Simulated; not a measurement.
# W2N4Sc4Ir4, r2SCAN: a self-consistent calculation at fixed positions

Program: an electronic-structure code (development build), plane waves with its own PAW datasets. The cell is a stack of two films. It was generated, and needn't be a real material.

## Input

Lengths are in Å, energies in eV and positions fractional. Keys for the starting density, mixing and convergence are left out.

```yaml
crystal:
  lattice:
    - [3.054968, -0.063145, -0.023746]
    - [0.665015, 2.784361, 0.009765]
    - [-0.196141, 0.13577, 25.159685]
  atoms:
    - { symbol: W, position: [0.630795, 0.317751, 0.043451] }
    - { symbol: W, position: [0.286423, 0.955055, 0.223374] }
    - { symbol: "N", position: [0.643499, 0.329289, 0.138929] }
    - { symbol: "N", position: [0.248243, 0.999487, 0.316193] }
    - { symbol: "N", position: [0.344272, 0.988201, 0.128679] }
    - { symbol: "N", position: [0.973125, 0.664321, 0.310545] }
    - { symbol: Sc, position: [0.210823, 0.543228, 0.489341] }
    - { symbol: Sc, position: [0.236996, 0.491868, 0.639294] }
    - { symbol: Sc, position: [0.264519, 0.551524, 0.789366] }
    - { symbol: Sc, position: [0.261986, 0.536683, 0.94237] }
    - { symbol: Ir, position: [0.741637, 0.045203, 0.415203] }
    - { symbol: Ir, position: [0.733985, 0.021423, 0.566225] }
    - { symbol: Ir, position: [0.742289, 0.05048, 0.714921] }
    - { symbol: Ir, position: [0.735107, 0.035618, 0.866283] }
kpoints:
  mp_grid: { grid: [6, 6, 1], shift: [0.0, 0.0, 0.0] }
magnetization:
  spin_polarized: false
scf:
  occupations: { method: cold, width: 0.1186 }
  lower_state_search: "off"
hamiltonian:
  pseudopotentials: { kind: paw }
  xc: r2scan
basis:
  ecutwfc: 500
```

## Result

- Free energy: -78682.7745 eV per cell, -5620.1982 eV per atom (its zero depends on the PAW datasets)
- Energy extrapolated to zero smearing: -78682.7761 eV per cell
- Valence electrons: 160
- k-points at the start of the run: 20
- Spin: not polarised

Electrons near each atom are the smooth valence density's integral over a sphere (radii in Å: W 1.40, N 1.02, Sc 1.40, Ir 1.40). The spheres may overlap, only waves up to 11 Å⁻¹ are summed, and the values aren't ionic charges.

| Atom | Electrons |
|---|---|
| W 1 | 12.07 |
| W 2 | 11.98 |
| N 3 | 4.74 |
| N 4 | 4.86 |
| N 5 | 4.77 |
| N 6 | 4.78 |
| Sc 7 | 9.90 |
| Sc 8 | 9.94 |
| Sc 9 | 9.89 |
| Sc 10 | 9.73 |
| Ir 11 | 15.79 |
| Ir 12 | 16.14 |
| Ir 13 | 16.13 |
| Ir 14 | 16.08 |

Long-wave Fourier components of the smooth valence density, as its integral over the cell times exp(-iG·r), in electrons:

| h k l | d, Å | Re | Im |
|---|---|---|---|
| 0 0 1 | 25.156 | -8.96 | 15.4 |
| 0 0 2 | 12.578 | 0.50 | 0.55 |
| 0 0 3 | 8.386 | -7.22 | 0.20 |
| 0 0 4 | 6.289 | -1.97 | 3.16 |
| 0 0 5 | 5.031 | -0.84 | -6.99 |
| 0 0 6 | 4.193 | -13.3 | -13.5 |
| 0 0 7 | 3.594 | 15.3 | -4.07 |
| 0 0 8 | 3.144 | -9.10 | 0.65 |
| 1 0 0 | 2.986 | -9.04 | 10.3 |
| 1 0 -1 | 2.971 | 0.98 | -6.60 |
| 1 0 1 | 2.959 | -21.2 | -4.59 |
| 1 0 -2 | 2.917 | -0.37 | 2.22 |
| 1 0 2 | 2.894 | -5.97 | 16.7 |
| 1 0 -3 | 2.828 | -11.7 | -3.54 |

This state isn't known to be the ground state.
